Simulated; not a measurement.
# PrSi2Au2, PBEsol: a self-consistent calculation at fixed positions

Program: an electronic-structure code (development build), plane waves with its own PAW datasets. The cell is strained, with displaced atoms. It was generated, and needn't be a real material.

## Input

Lengths are in Å, energies in eV and positions fractional. Keys for the starting density, mixing and convergence are left out.

```yaml
crystal:
  lattice:
    - [0.040376, 4.224362, 0.035401]
    - [4.273772, 0.040376, 0.006204]
    - [2.149728, 2.090452, -4.978554]
  atoms:
    - { symbol: Pr, position: [0.010866, 0.98833, 0.023969] }
    - { symbol: Si, position: [0.415998, 0.387759, 0.223915] }
    - { symbol: Si, position: [0.584637, 0.631038, 0.804809] }
    - { symbol: Au, position: [0.723517, 0.237886, 0.482094] }
    - { symbol: Au, position: [0.232391, 0.711273, 0.535706] }
kpoints:
  mp_grid: { grid: [5, 5, 4], shift: [0.0, 0.0, 0.0] }
magnetization:
  spin_polarized: false
scf:
  occupations: { method: tetrahedron }
  lower_state_search: "off"
hamiltonian:
  pseudopotentials: { kind: paw }
  xc: pbesol
basis:
  ecutwfc: 420
```

## Result

- Free energy: -34100.6042 eV per cell, -6820.1208 eV per atom (its zero depends on the PAW datasets)
- Valence electrons: 59
- k-points at the start of the run: 51
- Spin: not polarised

Electrons near each atom are the smooth valence density's integral over a sphere (radii in Å: Pr 1.40, Si 1.40, Au 1.40). The spheres may overlap, only waves up to 11 Å⁻¹ are summed, and the values aren't ionic charges.

| Atom | Electrons |
|---|---|
| Pr 1 | 10.45 |
| Si 2 | 3.96 |
| Si 3 | 3.79 |
| Au 4 | 18.15 |
| Au 5 | 18.06 |

Long-wave Fourier components of the smooth valence density, as its integral over the cell times exp(-iG·r), in electrons:

| h k l | d, Å | Re | Im |
|---|---|---|---|
| 0 0 1 | 4.999 | -20.5 | 0.21 |
| 0 1 0 | 3.933 | 2.52 | 0.36 |
| 0 1 1 | 3.925 | 2.00 | -0.36 |
| 1 0 0 | 3.914 | 3.53 | -0.65 |
| 1 0 1 | 3.867 | 10.2 | -0.95 |
| 1 1 1 | 3.033 | -15.0 | -6.85 |
| 1 -1 0 | 2.976 | -15.7 | -0.18 |
| 1 0 -1 | 2.638 | 1.91 | -0.16 |
| 0 1 -1 | 2.631 | 9.99 | 2.13 |
| 0 1 2 | 2.624 | 9.80 | -0.82 |
| 1 1 0 | 2.609 | 24.2 | 5.99 |
| 1 0 2 | 2.595 | -2.63 | -1.89 |
| 1 1 2 | 2.577 | 23.4 | 2.27 |
| 1 -1 -1 | 2.568 | 24.8 | 0.83 |

This state isn't known to be the ground state.
